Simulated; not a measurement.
# Ag5Y2LaS6, r2SCAN: a self-consistent calculation at fixed positions

Program: an electronic-structure code (development build), plane waves with its own PAW datasets. The cell is disordered. It was generated, and needn't be a real material.

## Input

Lengths are in Å, energies in eV and positions fractional. Keys for the starting density, mixing and convergence are left out.

```yaml
crystal:
  lattice:
    - [7.258652, 0.861616, 1.280763]
    - [-0.315867, 6.006792, -0.081429]
    - [-0.455701, -0.918952, 7.655422]
  atoms:
    - { symbol: Ag, position: [0.755352, 0.922027, 0.82773] }
    - { symbol: Ag, position: [0.254343, 0.448848, 0.502304] }
    - { symbol: Ag, position: [0.529732, 0.548245, 0.740343] }
    - { symbol: "Y", position: [0.686236, 0.476512, 0.350761] }
    - { symbol: "Y", position: [0.340866, 0.516404, 0.102914] }
    - { symbol: La, position: [0.331798, 0.059694, 0.752728] }
    - { symbol: S, position: [0.101782, 0.058297, 0.441699] }
    - { symbol: S, position: [0.475311, 0.9799, 0.351504] }
    - { symbol: S, position: [0.963499, 0.729261, 0.51644] }
    - { symbol: S, position: [0.752567, 0.03793, 0.483906] }
    - { symbol: Ag, position: [0.897388, 0.332976, 0.70589] }
    - { symbol: Ag, position: [0.996187, 0.859694, 0.130938] }
    - { symbol: S, position: [0.039834, 0.285305, 0.218708] }
    - { symbol: S, position: [0.078596, 0.687321, 0.794311] }
kpoints:
  mp_grid: { grid: [3, 3, 3], shift: [0.5, 0.5, 0.0] }
magnetization:
  spin_polarized: false
scf:
  occupations: { method: fermi_dirac }
  lower_state_search: "off"
hamiltonian:
  pseudopotentials: { kind: paw }
  xc: r2scan
basis:
  ecutwfc: 500
```

## Result

- Free energy: -57438.6162 eV per cell, -4102.7583 eV per atom (its zero depends on the PAW datasets)
- Energy extrapolated to zero smearing: -57438.4736 eV per cell
- Valence electrons: 164
- k-points at the start of the run: 14
- Spin: not polarised

Electrons near each atom are the smooth valence density's integral over a sphere (radii in Å: Ag 1.40, Y 1.40, La 1.40, S 1.32). The spheres may overlap, only waves up to 11 Å⁻¹ are summed, and the values aren't ionic charges.

| Atom | Electrons |
|---|---|
| Ag 1 | 17.95 |
| Ag 2 | 18.09 |
| Ag 3 | 18.07 |
| Y 4 | 8.70 |
| Y 5 | 8.71 |
| La 6 | 8.09 |
| S 7 | 5.32 |
| S 8 | 5.15 |
| S 9 | 5.37 |
| S 10 | 5.28 |
| Ag 11 | 17.98 |
| Ag 12 | 17.96 |
| S 13 | 5.32 |
| S 14 | 5.30 |

Long-wave Fourier components of the smooth valence density, as its integral over the cell times exp(-iG·r), in electrons:

| h k l | d, Å | Re | Im |
|---|---|---|---|
| 0 0 1 | 7.614 | -17.3 | 27.1 |
| 1 0 0 | 7.363 | 15.2 | 6.00 |
| 0 1 0 | 5.948 | -14.2 | 5.04 |
| 1 0 1 | 5.606 | -14.1 | -3.31 |
| 0 1 -1 | 5.032 | 15.5 | 27.1 |
| 1 0 -1 | 5.027 | 22.8 | 19.5 |
| 1 1 0 | 4.809 | 13.9 | 17.8 |
| 1 -1 0 | 4.464 | 24.8 | 17.6 |
| 0 1 1 | 4.405 | 23.9 | 12.2 |
| 1 -1 1 | 4.169 | -8.90 | -11.5 |
| 1 1 -1 | 4.140 | -3.27 | 12.8 |
| 1 1 1 | 3.996 | 18.9 | 5.57 |
| 0 0 2 | 3.807 | -24.9 | -5.70 |
| 2 0 0 | 3.681 | 2.35 | 11.5 |

This state isn't known to be the ground state.
